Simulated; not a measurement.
# Ti2O4, a composed functional: a self-consistent calculation at fixed positions

Program: an electronic-structure code (development build), plane waves with its own PAW datasets. The cell is strained, with displaced atoms. It was generated, and needn't be a real material.

## Input

Lengths are in Å, energies in eV and positions fractional. Keys for the starting density, mixing and convergence are left out.

```yaml
crystal:
  lattice:
    - [-1.76038919, 1.85843557, 4.72450972]
    - [2.03970686, -1.87825794, 4.84341081]
    - [1.75962776, 1.87749652, -4.73238865]
  atoms:
    - { symbol: Ti, position: [0.9866576, 0.00125945, 0.98817799] }
    - { symbol: Ti, position: [0.7537823, 0.25595288, 0.51033755] }
    - { symbol: O, position: [0.17184298, 0.17637196, 0.99590867] }
    - { symbol: O, position: [0.92472353, 0.43063321, 0.51113433] }
    - { symbol: O, position: [0.59562766, 0.07932312, 0.52897102] }
    - { symbol: O, position: [0.84469985, 0.82977682, 0.0176757] }
kpoints:
  mp_grid: { grid: [3, 3, 4], shift: [0, 0, 0] }
magnetization:
  spin_polarized: false
scf:
  occupations: { method: fermi_dirac }
hamiltonian:
  pseudopotentials: { kind: paw }
  xc: { exchange: pbe, correlation: pbe, exx: { coeff: 0.387 } }
basis:
  ecutwfc: 420
```

## Result

The hybrid ran on the mesh above. Its free energy and density were then corrected to a 5×5×7 mesh, by adding the change that a PBE run showed between the two meshes.

- Free energy: -7271.2393 eV per cell, -1211.8732 eV per atom (its zero depends on the PAW datasets)
- Valence electrons: 48
- k-points at the start of the run: 19
- Spin: not polarised

Electrons near each atom are the smooth valence density's integral over a sphere (radii in Å: Ti 1.40, O 0.95). The spheres may overlap, only waves up to 11 Å⁻¹ are summed, and the values aren't ionic charges.

| Atom | Electrons |
|---|---|
| Ti 1 | 13.19 |
| Ti 2 | 13.05 |
| O 3 | 6.00 |
| O 4 | 6.01 |
| O 5 | 6.01 |
| O 6 | 6.01 |

Long-wave Fourier components of the smooth valence density, as its integral over the cell times exp(-iG·r), in electrons:

| h k l | d, Å | Re | Im |
|---|---|---|---|
| 1 1 -1 | 4.778 | 0.08 | 0.37 |
| 0 1 0 | 3.599 | 12.3 | -12.7 |
| 0 1 -1 | 3.484 | 11.2 | 11.2 |
| 1 0 0 | 3.474 | 13.4 | 13.3 |
| 1 0 -1 | 3.458 | 12.9 | -12.3 |
| 1 -1 0 | 2.662 | -0.02 | 0.53 |
| 0 0 1 | 2.662 | 0.05 | 1.56 |
| 1 2 -1 | 2.513 | -1.71 | -1.56 |
| 1 2 -2 | 2.429 | -2.58 | 1.28 |
| 2 1 -1 | 2.419 | -1.77 | 3.03 |
| 2 2 -2 | 2.389 | 6.42 | 0.05 |
| 2 1 -2 | 2.372 | -1.36 | -1.43 |
| 0 2 -1 | 2.370 | 1.98 | -0.91 |
| 1 1 0 | 2.364 | 3.58 | 0.76 |

This state isn't known to be the ground state.
